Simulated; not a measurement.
# Sn2Cu2S, r2SCAN: a self-consistent calculation at fixed positions

Program: an electronic-structure code (development build), plane waves with its own PAW datasets. The cell is a known structure type with other elements put in, at an estimated volume. It was generated, and needn't be a real material.

## Input

Lengths are in Å, energies in eV and positions fractional. Keys for the starting density, mixing and convergence are left out.

```yaml
crystal:
  lattice:
    - [0.0, -1.94468, 3.268375]
    - [0.796238, -1.774201, -3.268375]
    - [9.082728, 0.0, 0.0]
  atoms:
    - { symbol: Sn, position: [0.608, 0.216, 0.176] }
    - { symbol: Sn, position: [0.392, 0.784, 0.824] }
    - { symbol: Cu, position: [0.212, 0.424, 0.364] }
    - { symbol: Cu, position: [0.788, 0.576, 0.636] }
    - { symbol: S, position: [0.0, 0.0, 0.0] }
kpoints:
  mp_grid: { grid: [6, 6, 2], shift: [0.0, 0.5, 0.5] }
magnetization:
  spin_polarized: false
scf:
  occupations: { method: methfessel_paxton, width: 0.0103 }
  lower_state_search: "off"
hamiltonian:
  pseudopotentials: { kind: paw }
  xc: r2scan
basis:
  ecutwfc: 500
```

## Result

- Free energy: -26243.2901 eV per cell, -5248.6580 eV per atom (its zero depends on the PAW datasets)
- Energy extrapolated to zero smearing: -26243.2901 eV per cell
- Valence electrons: 72
- k-points at the start of the run: 21
- Spin: not polarised

Electrons near each atom are the smooth valence density's integral over a sphere (radii in Å: Sn 1.40, Cu 1.40, S 1.32). The spheres may overlap, only waves up to 11 Å⁻¹ are summed, and the values aren't ionic charges.

| Atom | Electrons |
|---|---|
| Sn 1 | 12.22 |
| Sn 2 | 12.22 |
| Cu 3 | 18.22 |
| Cu 4 | 18.22 |
| S 5 | 5.43 |

Long-wave Fourier components of the smooth valence density, as its integral over the cell times exp(-iG·r), in electrons:

| h k l | d, Å | Re | Im |
|---|---|---|---|
| 0 0 1 | 8.813 | -7.08 | 0.00 |
| 0 0 2 | 4.407 | -13.2 | 0.00 |
| 1 0 0 | 3.268 | -3.46 | 0.00 |
| 1 -1 0 | 3.268 | -3.46 | 0.00 |
| 0 1 1 | 3.268 | -3.43 | 0.00 |
| 1 0 1 | 3.196 | -20.0 | 0.00 |
| 1 -1 -1 | 3.196 | -20.0 | 0.00 |
| 0 1 0 | 3.196 | -20.1 | 0.00 |
| 1 0 -1 | 2.948 | 4.80 | 0.00 |
| 0 1 2 | 2.948 | 4.81 | 0.00 |
| 1 -1 1 | 2.948 | 4.80 | 0.00 |
| 0 0 3 | 2.938 | 11.2 | 0.00 |
| 1 0 2 | 2.796 | 43.2 | 0.00 |
| 0 1 -1 | 2.796 | 43.3 | 0.00 |

This state isn't known to be the ground state.
